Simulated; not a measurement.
# RhNiSi2Te, a composed functional: a self-consistent calculation at fixed positions

Program: an electronic-structure code (development build), plane waves with its own PAW datasets. The cell is a crystal's, with a point defect. It was generated, and needn't be a real material.

## Input

Lengths are in Å, energies in eV and positions fractional. Keys for the starting density, mixing and convergence are left out.

```yaml
crystal:
  lattice:
    - [-0.021322, 3.98916, -0.034838]
    - [4.057108, -0.021322, -0.04373]
    - [2.069696, 2.02519, -4.867302]
  atoms:
    - { symbol: Rh, position: [0.736677, 0.155818, 0.520792], spin: 1.0 }
    - { symbol: Ni, position: [0.251329, 0.74942, 0.495773], spin: 2.0 }
    - { symbol: Si, position: [0.374684, 0.40412, 0.250665] }
    - { symbol: Si, position: [0.563395, 0.575112, 0.826812] }
    - { symbol: Te, position: [0.937069, 0.955104, 0.082725] }
kpoints:
  mp_grid: { grid: [3, 3, 2], shift: [0, 0, 0] }
magnetization:
  spin_polarized: true
scf:
  occupations: { method: fermi_dirac }
hamiltonian:
  pseudopotentials: { kind: paw }
  xc:
    exchange: hjs_pbesol
    correlation: pbesol
    exx: { coeff: 0.152, omega: 0.255 }
basis:
  ecutwfc: 420
```

## Result

The hybrid ran on the mesh above. Its free energy and density were then corrected to a 5×5×4 mesh, by adding the change that a PBEsol run showed between the two meshes.

- Free energy: -20326.1658 eV per cell, -4065.2332 eV per atom (its zero depends on the PAW datasets)
- Valence electrons: 59
- k-points at the start of the run: 10
- Spin: collinear, with every site's spin moment under 0.01 μB

Electrons near each atom are the smooth valence density's integral over a sphere (radii in Å: Rh 1.40, Ni 1.38, Si 1.40, Te 1.40). The spheres may overlap, only waves up to 11 Å⁻¹ are summed, and the values aren't ionic charges.

| Atom | Electrons |
|---|---|
| Rh 1 | 16.60 |
| Ni 2 | 17.88 |
| Si 3 | 4.00 |
| Si 4 | 3.79 |
| Te 5 | 14.07 |

Long-wave Fourier components of the smooth valence density, as its integral over the cell times exp(-iG·r), in electrons:

| h k l | d, Å | Re | Im |
|---|---|---|---|
| 0 0 1 | 4.827 | -17.9 | -5.11 |
| 0 1 1 | 3.769 | 3.12 | -5.84 |
| 0 1 0 | 3.711 | 14.5 | 7.42 |
| 1 0 1 | 3.709 | 7.45 | 1.22 |
| 1 0 0 | 3.664 | 6.10 | 1.12 |
| 1 -1 0 | 2.860 | -11.6 | 6.51 |
| 1 1 1 | 2.829 | -11.4 | -4.21 |
| 0 1 2 | 2.548 | 8.57 | -1.85 |
| 1 0 2 | 2.526 | 8.94 | -8.33 |
| 0 1 -1 | 2.495 | -0.53 | 0.00 |
| 1 0 -1 | 2.483 | 7.35 | 9.86 |
| 1 1 2 | 2.470 | 27.7 | 1.46 |
| 1 -1 -1 | 2.463 | 26.9 | 0.84 |
| 1 -1 1 | 2.457 | 26.6 | -8.16 |

This state isn't known to be the ground state.
